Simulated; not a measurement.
# Na6Bi2, PBE: a self-consistent calculation at fixed positions

Program: an electronic-structure code (development build), plane waves with its own PAW datasets. The cell is a crystal's, with a point defect. It was generated, and needn't be a real material.

## Input

Lengths are in Å, energies in eV and positions fractional. Keys for the starting density, mixing and convergence are left out.

```yaml
crystal:
  lattice:
    - [5.492051, -0.161754, 0.005885]
    - [-2.886108, 4.756377, -0.025854]
    - [0.01043, -0.046885, 9.507489]
  atoms:
    - { symbol: Na, position: [0.331524, 0.669096, 0.245889] }
    - { symbol: Bi, position: [0.672497, 0.343912, 0.753086] }
    - { symbol: Na, position: [0.996024, 0.998805, 0.258286] }
    - { symbol: Na, position: [0.998781, 0.001851, 0.747168] }
    - { symbol: Bi, position: [0.338768, 0.673159, 0.585873] }
    - { symbol: Na, position: [0.671572, 0.342352, 0.087786] }
    - { symbol: Na, position: [0.332524, 0.665064, 0.918464] }
    - { symbol: Na, position: [0.671418, 0.343044, 0.409289] }
kpoints:
  mp_grid: { grid: [4, 4, 2], shift: [0.0, 0.0, 0.0] }
magnetization:
  spin_polarized: false
scf:
  occupations: { method: fermi_dirac }
  lower_state_search: "off"
hamiltonian:
  pseudopotentials: { kind: paw }
  xc: pbe
basis:
  ecutwfc: 420
```

## Result

- Free energy: -33711.9963 eV per cell, -4213.9995 eV per atom (its zero depends on the PAW datasets)
- Energy extrapolated to zero smearing: -33711.9334 eV per cell
- Valence electrons: 84
- k-points at the start of the run: 20
- Spin: not polarised

Electrons near each atom are the smooth valence density's integral over a sphere (radii in Å: Na 1.40, Bi 1.40). The spheres may overlap, only waves up to 11 Å⁻¹ are summed, and the values aren't ionic charges.

| Atom | Electrons |
|---|---|
| Na 1 | 8.33 |
| Bi 2 | 12.85 |
| Na 3 | 8.27 |
| Na 4 | 8.29 |
| Bi 5 | 12.78 |
| Na 6 | 8.30 |
| Na 7 | 8.27 |
| Na 8 | 8.28 |

Long-wave Fourier components of the smooth valence density, as its integral over the cell times exp(-iG·r), in electrons:

| h k l | d, Å | Re | Im |
|---|---|---|---|
| 0 0 1 | 9.507 | -4.52 | 7.64 |
| 1 -1 0 | 4.857 | -11.1 | -0.27 |
| 0 0 2 | 4.754 | -18.3 | -2.67 |
| 0 1 0 | 4.669 | -12.2 | 1.04 |
| 1 0 0 | 4.611 | -10.6 | 0.85 |
| 1 -1 1 | 4.337 | 1.53 | -4.38 |
| 1 -1 -1 | 4.314 | -0.24 | -0.39 |
| 0 1 -1 | 4.207 | -0.70 | -0.28 |
| 0 1 1 | 4.175 | 1.02 | -4.74 |
| 1 0 -1 | 4.154 | 1.77 | 4.27 |
| 1 0 1 | 4.144 | -0.11 | -0.06 |
| 1 -1 2 | 3.409 | -10.5 | 4.56 |
| 1 -1 -2 | 3.386 | -15.0 | 1.63 |
| 0 1 -2 | 3.347 | -14.9 | 2.08 |

This state isn't known to be the ground state.
